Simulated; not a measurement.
# Sm3Pd3Hg3, PBE: a self-consistent calculation at fixed positions

Program: an electronic-structure code (development build), plane waves with its own PAW datasets. The cell is strained, with displaced atoms. It was generated, and needn't be a real material.

## Input

Lengths are in Å, energies in eV and positions fractional. Keys for the starting density, mixing and convergence are left out.

```yaml
crystal:
  lattice:
    - [3.857713, 6.658216, -0.007039]
    - [-3.839325, 6.6476, -0.024674]
    - [0.008816, -0.009154, 3.861491]
  atoms:
    - { symbol: Sm, position: [0.627899, 0.392921, 0.426112] }
    - { symbol: Sm, position: [0.351434, 0.004542, 0.558864] }
    - { symbol: Sm, position: [0.99915, 0.635948, 0.451803] }
    - { symbol: Pd, position: [0.0106, 0.979951, 0.478973] }
    - { symbol: Pd, position: [0.299513, 0.338542, 0.060216] }
    - { symbol: Pd, position: [0.681466, 0.652861, 0.997115] }
    - { symbol: Hg, position: [0.278737, 0.716762, 0.969052] }
    - { symbol: Hg, position: [0.721588, 0.022379, 0.063727] }
    - { symbol: Hg, position: [0.983668, 0.280411, 0.865037] }
kpoints:
  mp_grid: { grid: [3, 3, 5], shift: [0.5, 0.0, 0.0] }
magnetization:
  spin_polarized: false
scf:
  occupations: { method: fermi_dirac }
  lower_state_search: "off"
hamiltonian:
  pseudopotentials: { kind: paw }
  xc: pbe
basis:
  ecutwfc: 420
```

## Result

- Free energy: -87083.4263 eV per cell, -9675.9363 eV per atom (its zero depends on the PAW datasets)
- Energy extrapolated to zero smearing: -87082.2071 eV per cell
- Valence electrons: 162
- k-points at the start of the run: 23
- Spin: not polarised

Electrons near each atom are the smooth valence density's integral over a sphere (radii in Å: Sm 1.40, Pd 1.40, Hg 1.40). The spheres may overlap, only waves up to 11 Å⁻¹ are summed, and the values aren't ionic charges.

| Atom | Electrons |
|---|---|
| Sm 1 | 13.77 |
| Sm 2 | 13.77 |
| Sm 3 | 13.81 |
| Pd 4 | 17.48 |
| Pd 5 | 17.32 |
| Pd 6 | 17.35 |
| Hg 7 | 18.76 |
| Hg 8 | 18.71 |
| Hg 9 | 18.81 |

Long-wave Fourier components of the smooth valence density, as its integral over the cell times exp(-iG·r), in electrons:

| h k l | d, Å | Re | Im |
|---|---|---|---|
| 1 0 0 | 6.671 | 12.0 | -1.04 |
| 0 1 0 | 6.654 | 2.83 | 0.39 |
| 1 1 0 | 6.653 | 9.25 | -2.38 |
| 0 0 1 | 3.861 | 21.3 | -2.55 |
| 1 -1 0 | 3.849 | 5.60 | 4.81 |
| 2 1 0 | 3.848 | 7.31 | -2.14 |
| 1 2 0 | 3.838 | 7.23 | 14.7 |
| 0 1 -1 | 3.349 | -16.6 | -1.67 |
| 1 1 -1 | 3.347 | -35.0 | 3.83 |
| 1 0 1 | 3.344 | -7.10 | 10.6 |
| 1 0 -1 | 3.340 | -22.9 | -6.12 |
| 2 0 0 | 3.335 | -11.7 | -1.43 |
| 1 1 1 | 3.333 | 12.1 | 1.21 |
| 0 1 1 | 3.331 | -11.9 | 1.63 |

This state isn't known to be the ground state.
